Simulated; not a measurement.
# CaTl, a composed functional: a self-consistent calculation at fixed positions

Program: an electronic-structure code (development build), plane waves with its own PAW datasets. The cell matches entry 9008809 of the Crystallography Open Database, at 1.020 times its volume per atom.

## Input

Lengths are in Å, energies in eV and positions fractional. Keys for the starting density, mixing and convergence are left out.

```yaml
crystal:
  lattice:
    - [3.872732, 0.0, 0.0]
    - [0.0, 3.872732, 0.0]
    - [0.0, 0.0, 3.872732]
  atoms:
    - { symbol: Ca, position: [0.0, 0.0, 0.0] }
    - { symbol: Tl, position: [0.5, 0.5, 0.5] }
kpoints:
  mp_grid: { grid: [3, 3, 3], shift: [0, 0, 0] }
magnetization:
  spin_polarized: false
scf:
  occupations: { method: gaussian, width: 0.1316 }
hamiltonian:
  pseudopotentials: { kind: paw }
  xc:
    exchange: pbe
    correlation: pbe
    exx: { coeff: 0.449, omega: 0.136 }
basis:
  ecutwfc: 420
```

## Result

The hybrid ran on the mesh above. Its free energy and density were then corrected to a 5×5×5 mesh, by adding the change that a PBE run showed between the two meshes.

- Free energy: -13269.5759 eV per cell, -6634.7879 eV per atom (its zero depends on the PAW datasets)
- Valence electrons: 23
- k-points at the start of the run: 4
- Spin: not polarised

Electrons near each atom are the smooth valence density's integral over a sphere (radii in Å: Ca 1.40, Tl 1.40). The spheres may overlap, only waves up to 11 Å⁻¹ are summed, and the values aren't ionic charges.

| Atom | Electrons |
|---|---|
| Ca 1 | 8.35 |
| Tl 2 | 11.34 |

Long-wave Fourier components of the smooth valence density, as its integral over the cell times exp(-iG·r), in electrons:

| h k l | d, Å | Re | Im |
|---|---|---|---|
| 0 0 1 | 3.873 | -2.09 | 0.00 |
| 0 1 0 | 3.873 | -2.09 | 0.00 |
| 1 0 0 | 3.873 | -2.09 | 0.00 |
| 0 1 1 | 2.738 | 11.3 | 0.00 |
| 0 1 -1 | 2.738 | 11.3 | 0.00 |
| 1 0 1 | 2.738 | 11.3 | 0.00 |
| 1 0 -1 | 2.738 | 11.3 | 0.00 |
| 1 1 0 | 2.738 | 11.3 | 0.00 |
| 1 -1 0 | 2.738 | 11.3 | 0.00 |
| 1 1 1 | 2.236 | -0.38 | 0.00 |
| 1 1 -1 | 2.236 | -0.38 | 0.00 |
| 1 -1 1 | 2.236 | -0.38 | 0.00 |
| 1 -1 -1 | 2.236 | -0.38 | 0.00 |
| 0 0 2 | 1.936 | 7.03 | 0.00 |

This state isn't known to be the ground state.
